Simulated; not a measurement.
# Pd2, r2SCAN: a self-consistent calculation at fixed positions

Program: an electronic-structure code (development build), plane waves with its own PAW datasets. The cell is a known structure type with other elements put in, at an estimated volume. It was generated, and needn't be a real material.

## Input

Lengths are in Å, energies in eV and positions fractional. Keys for the starting density, mixing and convergence are left out.

```yaml
crystal:
  lattice:
    - [2.679356, 0.0, 0.0]
    - [-1.339678, 2.320392, 0.0]
    - [0.0, 0.0, 4.983401]
  atoms:
    - { symbol: Pd, position: [0.33333, 0.66667, 0.25] }
    - { symbol: Pd, position: [0.66666, 0.33333, 0.75] }
kpoints:
  mp_grid: { grid: [8, 8, 4], shift: [0.0, 0.0, 0.5] }
magnetization:
  spin_polarized: false
scf:
  occupations: { method: fermi_dirac }
  lower_state_search: "off"
hamiltonian:
  pseudopotentials: { kind: paw }
  xc: r2scan
basis:
  ecutwfc: 500
```

## Result

- Free energy: -13971.3440 eV per cell, -6985.6720 eV per atom (its zero depends on the PAW datasets)
- Energy extrapolated to zero smearing: -13971.2975 eV per cell
- Valence electrons: 36
- k-points at the start of the run: 20
- Spin: not polarised

Electrons near each atom are the smooth valence density's integral over a sphere (radii in Å: Pd 1.40). The spheres may overlap, only waves up to 11 Å⁻¹ are summed, and the values aren't ionic charges.

| Atom | Electrons |
|---|---|
| Pd 1 | 17.33 |
| Pd 2 | 17.33 |

Long-wave Fourier components of the smooth valence density, as its integral over the cell times exp(-iG·r), in electrons:

| h k l | d, Å | Re | Im |
|---|---|---|---|
| 0 0 2 | 2.492 | -19.6 | 0.00 |
| 0 1 0 | 2.320 | -9.06 | 0.00 |
| 1 0 0 | 2.320 | -9.06 | 0.00 |
| 1 -1 0 | 2.320 | -9.06 | 0.00 |
| 0 1 1 | 2.103 | 13.8 | 0.00 |
| 0 1 -1 | 2.103 | -13.8 | 0.00 |
| 1 0 1 | 2.103 | -13.8 | 0.00 |
| 1 0 -1 | 2.103 | 13.8 | 0.00 |
| 1 -1 1 | 2.103 | 13.8 | 0.00 |
| 1 -1 -1 | 2.103 | -13.8 | 0.00 |
| 0 1 2 | 1.698 | 5.59 | 0.00 |
| 0 1 -2 | 1.698 | 5.59 | 0.00 |
| 1 0 2 | 1.698 | 5.59 | 0.00 |
| 1 0 -2 | 1.698 | 5.59 | 0.00 |

This state isn't known to be the ground state.
